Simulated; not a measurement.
# NiSi3Pb4, a composed functional: a self-consistent calculation at fixed positions

Program: an electronic-structure code (development build), plane waves with its own PAW datasets. The cell is a known structure type with other elements put in, then strained and with its atoms displaced. It was generated, and needn't be a real material.

## Input

Lengths are in Å, energies in eV and positions fractional. Keys for the starting density, mixing and convergence are left out.

```yaml
crystal:
  lattice:
    - [-0.268191, 5.926238, -0.244159]
    - [5.632258, -0.268191, -0.133766]
    - [2.816194, 3.073902, -6.024701]
  atoms:
    - { symbol: Ni, position: [0.977818, 0.965586, 0.004788] }
    - { symbol: Si, position: [0.482734, 0.51595, 0.999871] }
    - { symbol: Pb, position: [0.632441, 0.09343, 0.258375] }
    - { symbol: Pb, position: [0.848753, 0.861493, 0.776433] }
    - { symbol: Pb, position: [0.125867, 0.644884, 0.235532] }
    - { symbol: Pb, position: [0.320586, 0.357559, 0.795011] }
    - { symbol: Si, position: [0.270917, 0.741786, 0.501427] }
    - { symbol: Si, position: [0.761954, 0.256809, 0.512094] }
kpoints:
  mp_grid: { grid: [4, 4, 3], shift: [0.5, 0.0, 0.0] }
magnetization:
  spin_polarized: false
scf:
  occupations: { method: fermi_dirac }
  lower_state_search: "off"
hamiltonian:
  pseudopotentials: { kind: paw }
  xc: { exchange: r2scan, correlation: pbesol }
basis:
  ecutwfc: 500
```

## Result

- Free energy: -55507.6563 eV per cell, -6938.4570 eV per atom (its zero depends on the PAW datasets)
- Energy extrapolated to zero smearing: -55507.6114 eV per cell
- Valence electrons: 86
- k-points at the start of the run: 24
- Spin: not polarised

Electrons near each atom are the smooth valence density's integral over a sphere (radii in Å: Ni 1.38, Si 1.40, Pb 1.40). The spheres may overlap, only waves up to 11 Å⁻¹ are summed, and the values aren't ionic charges.

| Atom | Electrons |
|---|---|
| Ni 1 | 18.05 |
| Si 2 | 3.78 |
| Pb 3 | 12.37 |
| Pb 4 | 12.46 |
| Pb 5 | 12.42 |
| Pb 6 | 12.32 |
| Si 7 | 3.65 |
| Si 8 | 3.43 |

Long-wave Fourier components of the smooth valence density, as its integral over the cell times exp(-iG·r), in electrons:

| h k l | d, Å | Re | Im |
|---|---|---|---|
| 0 0 1 | 5.815 | 19.3 | -0.82 |
| 1 0 1 | 5.448 | 15.5 | 0.53 |
| 0 1 1 | 5.159 | 14.5 | 1.34 |
| 1 0 0 | 5.081 | 15.4 | 1.28 |
| 0 1 0 | 4.951 | 15.6 | 6.04 |
| 1 -1 0 | 4.271 | 13.4 | 4.01 |
| 1 1 1 | 3.881 | 12.7 | 3.53 |
| 1 -1 1 | 3.480 | 21.0 | 32.2 |
| 1 -1 -1 | 3.406 | 23.7 | -32.9 |
| 1 1 2 | 3.377 | 17.3 | -29.8 |
| 1 0 2 | 3.375 | 11.3 | -1.40 |
| 0 1 2 | 3.270 | 12.9 | 0.58 |
| 1 0 -1 | 3.117 | 12.6 | -0.50 |
| 0 1 -1 | 3.113 | 9.28 | 4.98 |

This state isn't known to be the ground state.
